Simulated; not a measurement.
# BiSe, r2SCAN: a self-consistent calculation at fixed positions

Program: an electronic-structure code (development build), plane waves with its own PAW datasets. The cell is a known structure type with other elements put in, then strained and with its atoms displaced. It was generated, and needn't be a real material.

## Input

Lengths are in Å, energies in eV and positions fractional. Keys for the starting density, mixing and convergence are left out.

```yaml
crystal:
  lattice:
    - [0.006722, 3.005203, 3.004484]
    - [3.025668, -0.005235, 3.016442]
    - [3.027901, 3.019393, -0.007468]
  atoms:
    - { symbol: Bi, position: [0.974822, 0.934098, 0.066366] }
    - { symbol: Se, position: [0.48782, 0.553372, 0.42645] }
kpoints:
  mp_grid: { grid: [5, 5, 5], shift: [0.5, 0.5, 0.5] }
magnetization:
  spin_polarized: false
scf:
  occupations: { method: methfessel_paxton, width: 0.0761 }
  lower_state_search: "off"
hamiltonian:
  pseudopotentials: { kind: paw }
  xc: r2scan
basis:
  ecutwfc: 500
```

## Result

- Free energy: -17889.0295 eV per cell, -8944.5148 eV per atom (its zero depends on the PAW datasets)
- Energy extrapolated to zero smearing: -17889.0296 eV per cell
- Valence electrons: 31
- k-points at the start of the run: 63
- Spin: not polarised

Electrons near each atom are the smooth valence density's integral over a sphere (radii in Å: Bi 1.40, Se 1.40). The spheres may overlap, only waves up to 11 Å⁻¹ are summed, and the values aren't ionic charges.

| Atom | Electrons |
|---|---|
| Bi 1 | 12.81 |
| Se 2 | 15.08 |

Long-wave Fourier components of the smooth valence density, as the integral over the cell of the density times exp(-iG·r), in electrons:

| h k l | d, Å | Re | Im |
|---|---|---|---|
| 0 0 1 | 3.494 | -2.34 | -8.95 |
| 0 1 0 | 3.490 | -2.91 | 7.55 |
| 1 1 1 | 3.482 | -2.64 | -0.99 |
| 1 0 0 | 3.472 | -2.88 | 0.52 |
| 0 1 1 | 3.023 | 18.7 | 1.36 |
| 1 0 1 | 3.015 | 17.1 | 3.63 |
| 1 1 0 | 3.014 | 17.3 | 1.45 |
| 0 1 -1 | 2.139 | 9.10 | -2.27 |
| 1 1 2 | 2.138 | 11.3 | 3.84 |
| 1 2 1 | 2.136 | 12.4 | 1.57 |
| 1 0 -1 | 2.133 | 11.8 | -0.43 |
| 1 -1 0 | 2.132 | 12.3 | 2.07 |
| 2 1 1 | 2.125 | 12.7 | 3.81 |
| 0 1 2 | 1.824 | -2.51 | -5.46 |

This state isn't known to be the ground state.
